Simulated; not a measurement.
# Sr4Au4Bi4, a composed functional: a self-consistent calculation at fixed positions

Program: an electronic-structure code (development build), plane waves with its own PAW datasets. The cell is a slab in vacuum. It was generated, and needn't be a real material.

## Input

Lengths are in Å, energies in eV and positions fractional. Keys for the starting density, mixing and convergence are left out.

```yaml
crystal:
  lattice:
    - [10.234489, 0.0, 0.0]
    - [1.196699, -4.803031, 0.0]
    - [0.0, 0.0, 23.51192448]
  atoms:
    - { symbol: Sr, position: [0.91601, 0.663083, 0.47470567] }
    - { symbol: Sr, position: [0.092971, 0.072142, 0.63848132] }
    - { symbol: Sr, position: [0.388331, 0.912337, 0.44853658] }
    - { symbol: Sr, position: [0.542729, 0.347613, 0.60419789] }
    - { symbol: Au, position: [0.038842, 0.101495, 0.37429304] }
    - { symbol: Au, position: [0.229001, 0.506965, 0.53772899] }
    - { symbol: Au, position: [0.623996, 0.3341, 0.45712698] }
    - { symbol: Au, position: [0.832092, 0.725173, 0.62025434] }
    - { symbol: Bi, position: [0.310187, 0.457474, 0.38882725] }
    - { symbol: Bi, position: [0.489601, 0.877833, 0.55305343] }
    - { symbol: Bi, position: [0.785207, 0.71003, 0.36151868] }
    - { symbol: Bi, position: [0.96579, 0.145622, 0.52346031] }
kpoints:
  mp_grid: { grid: [2, 4, 1], shift: [0.0, 0.5, 0.0] }
magnetization:
  spin_polarized: false
scf:
  occupations: { method: gaussian, width: 0.0275 }
  lower_state_search: "off"
hamiltonian:
  pseudopotentials: { kind: paw }
  xc: { exchange: rpbe, correlation: pbe }
efield:
  axis: 3
  dipole_correction: true
  amplitude: 0.271
basis:
  ecutwfc: 420
```

## Result

- Free energy: -116502.2290 eV per cell, -9708.5191 eV per atom (its zero depends on the PAW datasets)
- Energy extrapolated to zero smearing: -116502.2245 eV per cell
- Valence electrons: 176
- k-points at the start of the run: 4
- Spin: not polarised

Electrons near each atom are the smooth valence density's integral over a sphere (radii in Å: Sr 1.40, Au 1.40, Bi 1.40). The spheres may overlap, only waves up to 11 Å⁻¹ are summed, and the values aren't ionic charges.

| Atom | Electrons |
|---|---|
| Sr 1 | 8.25 |
| Sr 2 | 7.99 |
| Sr 3 | 8.25 |
| Sr 4 | 8.15 |
| Au 5 | 17.58 |
| Au 6 | 17.65 |
| Au 7 | 17.65 |
| Au 8 | 17.69 |
| Bi 9 | 12.82 |
| Bi 10 | 13.11 |
| Bi 11 | 12.70 |
| Bi 12 | 13.01 |

Long-wave Fourier components of the smooth valence density, as its integral over the cell times exp(-iG·r), in electrons:

| h k l | d, Å | Re | Im |
|---|---|---|---|
| 0 0 1 | 23.512 | -146 | -6.30 |
| 0 0 2 | 11.756 | 75.4 | 6.55 |
| 1 0 0 | 9.931 | 13.4 | 5.15 |
| 1 0 1 | 9.148 | -9.60 | -4.34 |
| 1 0 -1 | 9.148 | -2.84 | 0.77 |
| 0 0 3 | 7.837 | -4.79 | 0.30 |
| 1 0 2 | 7.586 | -4.58 | -2.67 |
| 1 0 -2 | 7.586 | -13.7 | -8.13 |
| 1 0 3 | 6.152 | 18.5 | 10.8 |
| 1 0 -3 | 6.152 | 20.5 | 9.71 |
| 0 0 4 | 5.878 | -31.4 | -9.64 |
| 1 0 4 | 5.058 | -24.0 | -15.0 |
| 1 0 -4 | 5.058 | -6.57 | -2.35 |
| 2 0 0 | 4.965 | 7.62 | 8.90 |

This state isn't known to be the ground state.
